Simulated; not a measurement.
# RbS, PBEsol: a self-consistent calculation at fixed positions

Program: an electronic-structure code (development build), plane waves with its own PAW datasets. The cell matches entry 9008028 of the Crystallography Open Database, at 1.028 times its volume per atom.

## Input

Lengths are in Å, energies in eV and positions fractional. Keys for the starting density, mixing and convergence are left out.

```yaml
crystal:
  lattice:
    - [0.0, 3.497098, 3.497098]
    - [3.497098, 0.0, 3.497098]
    - [3.497098, 3.497098, 0.0]
  atoms:
    - { symbol: Rb, position: [0.0, 0.0, 0.0] }
    - { symbol: S, position: [0.5, 0.5, 0.5] }
kpoints:
  mp_grid: { grid: [5, 5, 5], shift: [0.0, 0.0, 0.0] }
magnetization:
  spin_polarized: false
scf:
  occupations: { method: fermi_dirac, width: 0.0135 }
  lower_state_search: "off"
hamiltonian:
  pseudopotentials: { kind: paw }
  xc: pbesol
basis:
  ecutwfc: 420
```

## Result

- Free energy: -4102.2776 eV per cell, -2051.1388 eV per atom (its zero depends on the PAW datasets)
- Energy extrapolated to zero smearing: -4102.2743 eV per cell
- Valence electrons: 15
- k-points at the start of the run: 10
- Spin: not polarised

Electrons near each atom are the smooth valence density's integral over a sphere (radii in Å: Rb 1.40, S 1.32). The spheres may overlap, only waves up to 11 Å⁻¹ are summed, and the values aren't ionic charges.

| Atom | Electrons |
|---|---|
| Rb 1 | 7.44 |
| S 2 | 4.97 |

Long-wave Fourier components of the smooth valence density, as the integral over the cell of the density times exp(-iG·r), in electrons:

| h k l | d, Å | Re | Im |
|---|---|---|---|
| 0 0 1 | 4.038 | 1.75 | 0.00 |
| 0 1 0 | 4.038 | 1.75 | 0.00 |
| 1 0 0 | 4.038 | 1.75 | 0.00 |
| 1 1 1 | 4.038 | 1.75 | 0.00 |
| 0 1 1 | 3.497 | 8.24 | 0.00 |
| 1 0 1 | 3.497 | 8.24 | 0.00 |
| 1 1 0 | 3.497 | 8.24 | 0.00 |
| 0 1 -1 | 2.473 | 4.72 | 0.00 |
| 1 0 -1 | 2.473 | 4.72 | 0.00 |
| 1 2 1 | 2.473 | 4.72 | 0.00 |
| 1 -1 0 | 2.473 | 4.72 | 0.00 |
| 2 1 1 | 2.473 | 4.72 | 0.00 |
| 1 1 2 | 2.473 | 4.72 | 0.00 |
| 1 -1 1 | 2.109 | 1.20 | 0.00 |

This state isn't known to be the ground state.
